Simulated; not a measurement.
# Ca2In4P4, r2SCAN: a self-consistent calculation at fixed positions

Program: an electronic-structure code (development build), plane waves with its own PAW datasets. The cell is a slab in vacuum. It was generated, and needn't be a real material.

## Input

Lengths are in Å, energies in eV and positions fractional. Keys for the starting density, mixing and convergence are left out.

```yaml
crystal:
  lattice:
    - [4.252724, 0.0, 0.0]
    - [2.227053, -3.676995, 0.0]
    - [0.0, 0.0, 27.098815]
  atoms:
    - { symbol: Ca, position: [0.03849, 0.973521, 0.031313] }
    - { symbol: Ca, position: [0.889513, 0.922218, 0.352038] }
    - { symbol: In, position: [0.501539, 0.527572, 0.562552] }
    - { symbol: In, position: [0.255908, 0.273189, 0.241219] }
    - { symbol: In, position: [0.538673, 0.524536, 0.461358] }
    - { symbol: In, position: [0.313221, 0.309768, 0.140858] }
    - { symbol: P, position: [0.135892, 0.226822, 0.604144] }
    - { symbol: P, position: [0.559256, 0.6308, 0.28787] }
    - { symbol: P, position: [0.234951, 0.184154, 0.420305] }
    - { symbol: P, position: [0.634082, 0.620154, 0.099736] }
kpoints:
  mp_grid: { grid: [5, 5, 1], shift: [0.5, 0.0, 0.0] }
magnetization:
  spin_polarized: false
scf:
  occupations: { method: gaussian, width: 0.0282 }
  lower_state_search: "off"
hamiltonian:
  pseudopotentials: { kind: paw }
  xc: r2scan
basis:
  ecutwfc: 500
```

## Result

- Free energy: -29130.7647 eV per cell, -2913.0765 eV per atom (its zero depends on the PAW datasets)
- Energy extrapolated to zero smearing: -29130.7630 eV per cell
- Valence electrons: 92
- k-points at the start of the run: 13
- Spin: not polarised

Electrons near each atom are the smooth valence density's integral over a sphere (radii in Å: Ca 1.40, In 1.40, P 1.39). The spheres may overlap, only waves up to 11 Å⁻¹ are summed, and the values aren't ionic charges.

| Atom | Electrons |
|---|---|
| Ca 1 | 8.29 |
| Ca 2 | 8.36 |
| In 3 | 11.42 |
| In 4 | 11.38 |
| In 5 | 11.42 |
| In 6 | 11.44 |
| P 7 | 4.17 |
| P 8 | 4.42 |
| P 9 | 4.44 |
| P 10 | 4.46 |

Long-wave Fourier components of the smooth valence density, as its integral over the cell times exp(-iG·r), in electrons:

| h k l | d, Å | Re | Im |
|---|---|---|---|
| 0 0 1 | 27.099 | -17.2 | -37.9 |
| 0 0 2 | 13.549 | 12.1 | -14.2 |
| 0 0 3 | 9.033 | -7.16 | -0.06 |
| 0 0 4 | 6.775 | -0.44 | -9.92 |
| 0 0 5 | 5.420 | 4.51 | -2.94 |
| 0 0 6 | 4.516 | -10.0 | 3.94 |
| 0 0 7 | 3.871 | 14.6 | -3.69 |
| 1 1 0 | 3.725 | 7.50 | -0.30 |
| 1 1 1 | 3.690 | -5.15 | 16.8 |
| 1 1 -1 | 3.690 | -19.9 | -5.10 |
| 0 1 0 | 3.677 | -12.2 | -11.2 |
| 0 1 1 | 3.644 | 5.28 | -4.70 |
| 0 1 -1 | 3.644 | 24.0 | -3.37 |
| 1 0 0 | 3.638 | -12.2 | -13.6 |

This state isn't known to be the ground state.
